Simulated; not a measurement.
# Ba2F2Mg2Sb2, PBE: a self-consistent calculation at fixed positions

Program: an electronic-structure code (development build), plane waves with its own PAW datasets. The cell is a known structure type with other elements put in, then strained and with its atoms displaced. It was generated, and needn't be a real material.

## Input

Lengths are in Å, energies in eV and positions fractional. Keys for the starting density, mixing and convergence are left out.

```yaml
crystal:
  lattice:
    - [4.08306, -0.101053, -0.018233]
    - [-0.101053, 4.506665, -0.066186]
    - [-0.040172, -0.145826, 9.919032]
  atoms:
    - { symbol: Ba, position: [0.740997, 0.724406, 0.362419] }
    - { symbol: Ba, position: [0.277626, 0.233716, 0.652367] }
    - { symbol: F, position: [0.193098, 0.753351, 0.503191] }
    - { symbol: F, position: [0.771577, 0.245171, 0.487512] }
    - { symbol: Mg, position: [0.235883, 0.77471, 0.003656] }
    - { symbol: Mg, position: [0.763076, 0.295936, 0.015881] }
    - { symbol: Sb, position: [0.157473, 0.237862, 0.175194] }
    - { symbol: Sb, position: [0.723245, 0.749453, 0.827381] }
kpoints:
  mp_grid: { grid: [5, 4, 2], shift: [0.5, 0.0, 0.5] }
magnetization:
  spin_polarized: false
scf:
  occupations: { method: fermi_dirac }
  lower_state_search: "off"
hamiltonian:
  pseudopotentials: { kind: paw }
  xc: pbe
basis:
  ecutwfc: 420
```

## Result

- Free energy: -30340.1072 eV per cell, -3792.5134 eV per atom (its zero depends on the PAW datasets)
- Energy extrapolated to zero smearing: -30340.1065 eV per cell
- Valence electrons: 84
- k-points at the start of the run: 20
- Spin: not polarised

Electrons near each atom are the smooth valence density's integral over a sphere (radii in Å: Ba 1.40, F 0.96, Mg 1.40, Sb 1.40). The spheres may overlap, only waves up to 11 Å⁻¹ are summed, and the values aren't ionic charges.

| Atom | Electrons |
|---|---|
| Ba 1 | 7.46 |
| Ba 2 | 7.40 |
| F 3 | 6.74 |
| F 4 | 6.72 |
| Mg 5 | 9.15 |
| Mg 6 | 9.32 |
| Sb 7 | 13.46 |
| Sb 8 | 13.37 |

Long-wave Fourier components of the smooth valence density, as its integral over the cell times exp(-iG·r), in electrons:

| h k l | d, Å | Re | Im |
|---|---|---|---|
| 0 0 1 | 9.915 | 7.57 | -1.18 |
| 0 0 2 | 4.958 | 12.4 | -0.75 |
| 0 1 0 | 4.501 | -0.25 | 0.23 |
| 0 1 -1 | 4.145 | 11.9 | -0.47 |
| 1 0 0 | 4.080 | 7.44 | 2.10 |
| 0 1 1 | 4.054 | -13.4 | 0.54 |
| 1 0 -1 | 3.785 | 9.20 | 7.49 |
| 1 0 1 | 3.760 | -7.44 | -7.24 |
| 0 1 -2 | 3.383 | 23.1 | 2.74 |
| 0 0 3 | 3.305 | -8.76 | -4.29 |
| 0 1 2 | 3.284 | -24.4 | 0.10 |
| 1 0 -2 | 3.165 | 23.3 | 5.38 |
| 1 0 2 | 3.136 | -18.8 | -5.00 |
| 1 -1 0 | 3.097 | -0.57 | 0.23 |

This state isn't known to be the ground state.
